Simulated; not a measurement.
# Pt4Gd2, PBE: a self-consistent calculation at fixed positions

Program: an electronic-structure code (development build), plane waves with its own PAW datasets. The cell is a known structure type with other elements put in, at an estimated volume. It was generated, and needn't be a real material.

## Input

Lengths are in Å, energies in eV and positions fractional. Keys for the starting density, mixing and convergence are left out.

```yaml
crystal:
  lattice:
    - [0.0, 3.958422, 3.958422]
    - [3.958422, 0.0, 3.958422]
    - [3.958422, 3.958422, 0.0]
  atoms:
    - { symbol: Pt, position: [0.625, 0.625, 0.625] }
    - { symbol: Pt, position: [0.125, 0.625, 0.625] }
    - { symbol: Pt, position: [0.625, 0.625, 0.125] }
    - { symbol: Pt, position: [0.625, 0.125, 0.625] }
    - { symbol: Gd, position: [0.0, 0.0, 0.0] }
    - { symbol: Gd, position: [0.25, 0.25, 0.25] }
kpoints:
  mp_grid: { grid: [4, 4, 4], shift: [0.0, 0.0, 0.0] }
magnetization:
  spin_polarized: false
scf:
  occupations: { method: fermi_dirac }
  lower_state_search: "off"
hamiltonian:
  pseudopotentials: { kind: paw }
  xc: pbe
basis:
  ecutwfc: 420
```

## Result

- Free energy: -68748.7943 eV per cell, -11458.1324 eV per atom (its zero depends on the PAW datasets)
- Energy extrapolated to zero smearing: -68747.8940 eV per cell
- Valence electrons: 108
- k-points at the start of the run: 8
- Spin: not polarised

Electrons near each atom are the smooth valence density's integral over a sphere (radii in Å: Pt 1.40, Gd 1.40). The spheres may overlap, only waves up to 11 Å⁻¹ are summed, and the values aren't ionic charges.

| Atom | Electrons |
|---|---|
| Pt 1 | 16.93 |
| Pt 2 | 16.93 |
| Pt 3 | 16.93 |
| Pt 4 | 16.93 |
| Gd 5 | 15.81 |
| Gd 6 | 15.81 |

Long-wave Fourier components of the smooth valence density, as its integral over the cell times exp(-iG·r), in electrons:

| h k l | d, Å | Re | Im |
|---|---|---|---|
| 0 1 0 | 4.571 | -6.50 | 6.50 |
| 1 0 0 | 4.571 | -6.50 | 6.50 |
| 0 0 1 | 4.571 | -6.50 | 6.50 |
| 1 1 1 | 4.571 | -6.50 | -6.50 |
| 0 1 -1 | 2.799 | 19.7 | 0.00 |
| 1 0 -1 | 2.799 | 19.7 | 0.00 |
| 1 2 1 | 2.799 | 19.7 | 0.00 |
| 1 -1 0 | 2.799 | 19.7 | 0.00 |
| 2 1 1 | 2.799 | 19.7 | 0.00 |
| 1 1 2 | 2.799 | 19.7 | 0.00 |
| 0 2 1 | 2.387 | 20.3 | 20.3 |
| 1 2 0 | 2.387 | 20.3 | 20.3 |
| 2 0 1 | 2.387 | 20.3 | 20.3 |
| 2 1 0 | 2.387 | 20.3 | 20.3 |

This state isn't known to be the ground state.
